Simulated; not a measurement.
# Rh3Pa, a composed functional: a self-consistent calculation at fixed positions

Program: an electronic-structure code (development build), plane waves with its own PAW datasets. The cell is a known structure type with other elements put in, at an estimated volume. It was generated, and needn't be a real material.

## Input

Lengths are in Å, energies in eV and positions fractional. Keys for the starting density, mixing and convergence are left out.

```yaml
crystal:
  lattice:
    - [3.96226609, 0.0, 0.0]
    - [0.0, 3.96226609, 0.0]
    - [0.0, 0.0, 3.96226609]
  atoms:
    - { symbol: Rh, position: [0.0, 0.5, 0.5] }
    - { symbol: Rh, position: [0.5, 0.0, 0.5] }
    - { symbol: Rh, position: [0.5, 0.5, 0.0] }
    - { symbol: Pa, position: [0.0, 0.0, 0.0] }
kpoints:
  mp_grid: { grid: [5, 5, 5], shift: [0.0, 0.0, 0.0] }
magnetization:
  spin_polarized: false
scf:
  occupations: { method: fermi_dirac }
  lower_state_search: "off"
hamiltonian:
  pseudopotentials: { kind: paw }
  xc: { exchange: { pbe: 0.8, b88: 0.2 }, correlation: pbe }
basis:
  ecutwfc: 420
```

## Result

- Free energy: -32880.4570 eV per cell, -8220.1143 eV per atom (its zero depends on the PAW datasets)
- Energy extrapolated to zero smearing: -32880.3984 eV per cell
- Valence electrons: 64
- k-points at the start of the run: 10
- Spin: not polarised

Electrons near each atom are the smooth valence density's integral over a sphere (radii in Å: Rh 1.40, Pa 1.40). The spheres may overlap, only waves up to 11 Å⁻¹ are summed, and the values aren't ionic charges.

| Atom | Electrons |
|---|---|
| Rh 1 | 16.56 |
| Rh 2 | 16.56 |
| Rh 3 | 16.56 |
| Pa 4 | 10.09 |

Long-wave Fourier components of the smooth valence density, as its integral over the cell times exp(-iG·r), in electrons:

| h k l | d, Å | Re | Im |
|---|---|---|---|
| 0 0 1 | 3.962 | -5.85 | 0.00 |
| 0 1 0 | 3.962 | -5.85 | 0.00 |
| 1 0 0 | 3.962 | -5.85 | 0.00 |
| 0 1 1 | 2.802 | -5.99 | 0.00 |
| 0 1 -1 | 2.802 | -5.99 | 0.00 |
| 1 0 1 | 2.802 | -5.99 | 0.00 |
| 1 0 -1 | 2.802 | -5.99 | 0.00 |
| 1 1 0 | 2.802 | -5.99 | 0.00 |
| 1 -1 0 | 2.802 | -5.99 | 0.00 |
| 1 1 1 | 2.288 | 26.6 | 0.00 |
| 1 1 -1 | 2.288 | 26.6 | 0.00 |
| 1 -1 1 | 2.288 | 26.6 | 0.00 |
| 1 -1 -1 | 2.288 | 26.6 | 0.00 |
| 0 0 2 | 1.981 | 21.1 | 0.00 |

This state isn't known to be the ground state.
